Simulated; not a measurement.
# Ca2Au4S8, PBE: a self-consistent calculation at fixed positions

Program: an electronic-structure code (development build), plane waves with its own PAW datasets. The cell is a known structure type with other elements put in, at an estimated volume. It was generated, and needn't be a real material.

## Input

Lengths are in Å, energies in eV and positions fractional. Keys for the starting density, mixing and convergence are left out.

```yaml
crystal:
  lattice:
    - [0.0, 6.954437, 0.0]
    - [6.954437, 0.0, 0.0]
    - [3.477219, 3.477219, -5.833117]
  atoms:
    - { symbol: Ca, position: [0.375, 0.125, 0.75] }
    - { symbol: Ca, position: [0.625, 0.875, 0.25] }
    - { symbol: Au, position: [0.5, 0.5, 0.0] }
    - { symbol: Au, position: [0.0, 0.5, 0.5] }
    - { symbol: Au, position: [0.0, 0.5, 0.0] }
    - { symbol: Au, position: [0.0, 0.0, 0.5] }
    - { symbol: S, position: [0.3714, 0.4786, 0.35] }
    - { symbol: S, position: [0.9786, 0.2786, 0.85] }
    - { symbol: S, position: [0.7786, 0.1714, 0.35] }
    - { symbol: S, position: [0.6714, 0.8714, 0.85] }
    - { symbol: S, position: [0.6286, 0.5214, 0.65] }
    - { symbol: S, position: [0.0214, 0.7214, 0.15] }
    - { symbol: S, position: [0.2214, 0.8286, 0.65] }
    - { symbol: S, position: [0.3286, 0.1286, 0.15] }
kpoints:
  mp_grid: { grid: [3, 3, 3], shift: [0.0, 0.0, 0.0] }
magnetization:
  spin_polarized: false
scf:
  occupations: { method: fermi_dirac }
  lower_state_search: "off"
hamiltonian:
  pseudopotentials: { kind: paw }
  xc: pbe
basis:
  ecutwfc: 420
```

## Result

- Free energy: -63456.0726 eV per cell, -4532.5766 eV per atom (its zero depends on the PAW datasets)
- Energy extrapolated to zero smearing: -63456.0703 eV per cell
- Valence electrons: 144
- k-points at the start of the run: 6
- Spin: not polarised

Electrons near each atom are the smooth valence density's integral over a sphere (radii in Å: Ca 1.40, Au 1.40, S 1.32). The spheres may overlap, only waves up to 11 Å⁻¹ are summed, and the values aren't ionic charges.

| Atom | Electrons |
|---|---|
| Ca 1 | 8.47 |
| Ca 2 | 8.47 |
| Au 3 | 18.11 |
| Au 4 | 18.11 |
| Au 5 | 18.11 |
| Au 6 | 18.11 |
| S 7 | 5.46 |
| S 8 | 5.46 |
| S 9 | 5.46 |
| S 10 | 5.46 |
| S 11 | 5.46 |
| S 12 | 5.46 |
| S 13 | 5.46 |
| S 14 | 5.46 |

Long-wave Fourier components of the smooth valence density, as its integral over the cell times exp(-iG·r), in electrons:

| h k l | d, Å | Re | Im |
|---|---|---|---|
| 0 1 0 | 5.974 | -21.4 | 0.00 |
| 1 0 0 | 5.974 | 21.4 | 0.00 |
| 0 1 1 | 5.974 | -21.4 | 0.00 |
| 1 0 1 | 5.974 | -21.4 | 0.00 |
| 1 1 0 | 3.760 | -9.53 | 0.00 |
| 1 1 2 | 3.760 | 9.53 | 0.00 |
| 1 -1 1 | 3.760 | 9.53 | 0.00 |
| 1 -1 -1 | 3.760 | -9.53 | 0.00 |
| 0 2 1 | 3.477 | -2.80 | 0.00 |
| 2 0 1 | 3.477 | 2.80 | 0.00 |
| 0 1 -1 | 3.394 | -26.7 | 0.00 |
| 1 0 -1 | 3.394 | -26.7 | 0.00 |
| 0 1 2 | 3.394 | -26.7 | 0.00 |
| 1 0 2 | 3.394 | 26.7 | 0.00 |

This state isn't known to be the ground state.
